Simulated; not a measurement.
# Co2S8Lu4, a composed functional: a self-consistent calculation at fixed positions

Program: an electronic-structure code (development build), plane waves with its own PAW datasets. The cell is a known structure type with other elements put in, then strained and with its atoms displaced. It was generated, and needn't be a real material.

## Input

Lengths are in Å, energies in eV and positions fractional. Keys for the starting density, mixing and convergence are left out.

```yaml
crystal:
  lattice:
    - [0.025811, 5.518976, 5.636082]
    - [5.326036, 0.070548, 5.591345]
    - [5.359246, 5.50745, 0.037338]
  atoms:
    - { symbol: Co, position: [0.002605, 0.990137, 0.00187] }
    - { symbol: Co, position: [0.242088, 0.245287, 0.260425] }
    - { symbol: S, position: [0.37979, 0.372116, 0.381168] }
    - { symbol: S, position: [0.37587, 0.874545, 0.873419] }
    - { symbol: S, position: [0.375378, 0.37612, 0.875235] }
    - { symbol: S, position: [0.878633, 0.368881, 0.877972] }
    - { symbol: S, position: [0.873019, 0.374195, 0.374415] }
    - { symbol: S, position: [0.881328, 0.872878, 0.866382] }
    - { symbol: S, position: [0.375515, 0.878099, 0.374338] }
    - { symbol: S, position: [0.874533, 0.879314, 0.375559] }
    - { symbol: Lu, position: [0.630346, 0.630083, 0.615152] }
    - { symbol: Lu, position: [0.130752, 0.625996, 0.621289] }
    - { symbol: Lu, position: [0.617608, 0.631591, 0.12697] }
    - { symbol: Lu, position: [0.626582, 0.11607, 0.622744] }
kpoints:
  mp_grid: { grid: [3, 3, 3], shift: [0.5, 0.0, 0.0] }
magnetization:
  spin_polarized: false
scf:
  occupations: { method: fermi_dirac }
  lower_state_search: "off"
hamiltonian:
  pseudopotentials: { kind: paw }
  xc: { exchange: rpw86, correlation: lda }
basis:
  ecutwfc: 420
```

## Result

- Free energy: -77391.4020 eV per cell, -5527.9573 eV per atom (its zero depends on the PAW datasets)
- Energy extrapolated to zero smearing: -77391.0905 eV per cell
- Valence electrons: 182
- k-points at the start of the run: 14
- Spin: not polarised

Electrons near each atom are the smooth valence density's integral over a sphere (radii in Å: Co 1.39, S 1.32, Lu 1.40). The spheres may overlap, only waves up to 11 Å⁻¹ are summed, and the values aren't ionic charges.

| Atom | Electrons |
|---|---|
| Co 1 | 16.34 |
| Co 2 | 16.33 |
| S 3 | 5.46 |
| S 4 | 5.46 |
| S 5 | 5.41 |
| S 6 | 5.40 |
| S 7 | 5.45 |
| S 8 | 5.46 |
| S 9 | 5.49 |
| S 10 | 5.49 |
| Lu 11 | 22.82 |
| Lu 12 | 22.84 |
| Lu 13 | 22.82 |
| Lu 14 | 22.86 |

Long-wave Fourier components of the smooth valence density, as its integral over the cell times exp(-iG·r), in electrons:

| h k l | d, Å | Re | Im |
|---|---|---|---|
| 1 1 1 | 6.361 | -16.0 | -16.4 |
| 1 0 0 | 6.319 | -15.8 | 15.1 |
| 0 0 1 | 6.305 | -19.0 | 14.3 |
| 0 1 0 | 6.253 | -13.1 | 18.7 |
| 1 1 0 | 5.595 | -0.98 | -0.48 |
| 1 0 1 | 5.477 | 0.78 | -0.21 |
| 0 1 1 | 5.330 | 0.15 | 1.22 |
| 2 1 1 | 3.943 | 27.8 | 4.61 |
| 0 1 -1 | 3.885 | 27.6 | -0.29 |
| 1 0 -1 | 3.862 | 27.5 | -1.14 |
| 1 2 1 | 3.856 | 27.7 | -1.23 |
| 1 1 2 | 3.841 | 27.6 | 0.60 |
| 1 -1 0 | 3.799 | 27.5 | 2.65 |
| 2 2 1 | 3.368 | 40.1 | -38.3 |

This state isn't known to be the ground state.
